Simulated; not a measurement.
# Mg2O8S2, PBE: a self-consistent calculation at fixed positions

Program: an electronic-structure code (development build), plane waves with its own PAW datasets. The cell is a crystal's, with a point defect. It was generated, and needn't be a real material. It carries a charge of +1 e.

## Input

Lengths are in Å, energies in eV and positions fractional. Keys for the starting density, mixing and convergence are left out.

```yaml
crystal:
  lattice:
    - [2.625755, 3.990132, 0.008567]
    - [2.611155, -3.980547, -0.004044]
    - [-0.005678, -0.010394, -6.564918]
  atoms:
    - { symbol: Mg, position: [0.99906, 0.985908, 0.005658] }
    - { symbol: Mg, position: [0.009618, 0.997297, 0.501969] }
    - { symbol: O, position: [0.364964, 0.632457, 0.752588] }
    - { symbol: S, position: [0.637857, 0.381825, 0.246811] }
    - { symbol: S, position: [0.249844, 0.749256, 0.942337] }
    - { symbol: O, position: [0.746686, 0.259015, 0.429198] }
    - { symbol: O, position: [0.734578, 0.256673, 0.06374] }
    - { symbol: O, position: [0.259038, 0.756787, 0.563927] }
    - { symbol: O, position: [0.720659, 0.778682, 0.736692] }
    - { symbol: O, position: [0.266538, 0.216845, 0.250045] }
    - { symbol: O, position: [0.773292, 0.699271, 0.252862] }
    - { symbol: O, position: [0.2131, 0.281977, 0.742395] }
kpoints:
  mp_grid: { grid: [4, 4, 3], shift: [0.0, 0.5, 0.0] }
magnetization:
  spin_polarized: true
scf:
  occupations: { method: fermi_dirac }
hamiltonian:
  pseudopotentials: { kind: paw }
  xc: pbe
total_charge: 1
basis:
  ecutwfc: 420
```

## Result

- Free energy: -10182.7244 eV per cell, -848.5604 eV per atom (its zero depends on the PAW datasets)
- Energy extrapolated to zero smearing: -10182.6489 eV per cell
- Valence electrons: 79
- k-points at the start of the run: 24
- Spin: collinear, with every site's spin moment under 0.01 μB

Electrons near each atom are the smooth valence density's integral over a sphere (radii in Å: Mg 1.40, O 0.95, S 1.32). The spheres may overlap, only waves up to 11 Å⁻¹ are summed, and the values aren't ionic charges.

| Atom | Electrons |
|---|---|
| Mg 1 | 9.68 |
| Mg 2 | 9.46 |
| O 3 | 5.82 |
| S 4 | 9.71 |
| S 5 | 6.05 |
| O 6 | 5.85 |
| O 7 | 5.87 |
| O 8 | 5.47 |
| O 9 | 5.50 |
| O 10 | 5.78 |
| O 11 | 6.09 |
| O 12 | 5.52 |

Long-wave Fourier components of the smooth valence density, as the integral over the cell of the density times exp(-iG·r), in electrons:

| h k l | d, Å | Re | Im |
|---|---|---|---|
| 0 0 1 | 6.565 | -1.20 | -0.31 |
| 1 0 0 | 4.384 | 10.2 | 0.18 |
| 0 1 0 | 4.369 | 9.25 | 0.26 |
| 1 -1 0 | 3.985 | 14.7 | -0.99 |
| 1 0 -1 | 3.651 | -12.6 | 2.60 |
| 1 0 1 | 3.640 | 12.3 | 0.59 |
| 0 1 1 | 3.638 | -12.7 | -1.34 |
| 0 1 -1 | 3.637 | 12.2 | -0.87 |
| 1 -1 -1 | 3.412 | 15.2 | -0.88 |
| 1 -1 1 | 3.402 | -13.5 | -0.32 |
| 0 0 2 | 3.282 | 1.04 | -2.75 |
| 1 0 -2 | 2.632 | 17.4 | 2.25 |
| 0 1 2 | 2.625 | 19.1 | -2.64 |
| 0 1 -2 | 2.624 | 15.6 | -0.78 |

This state isn't known to be the ground state.
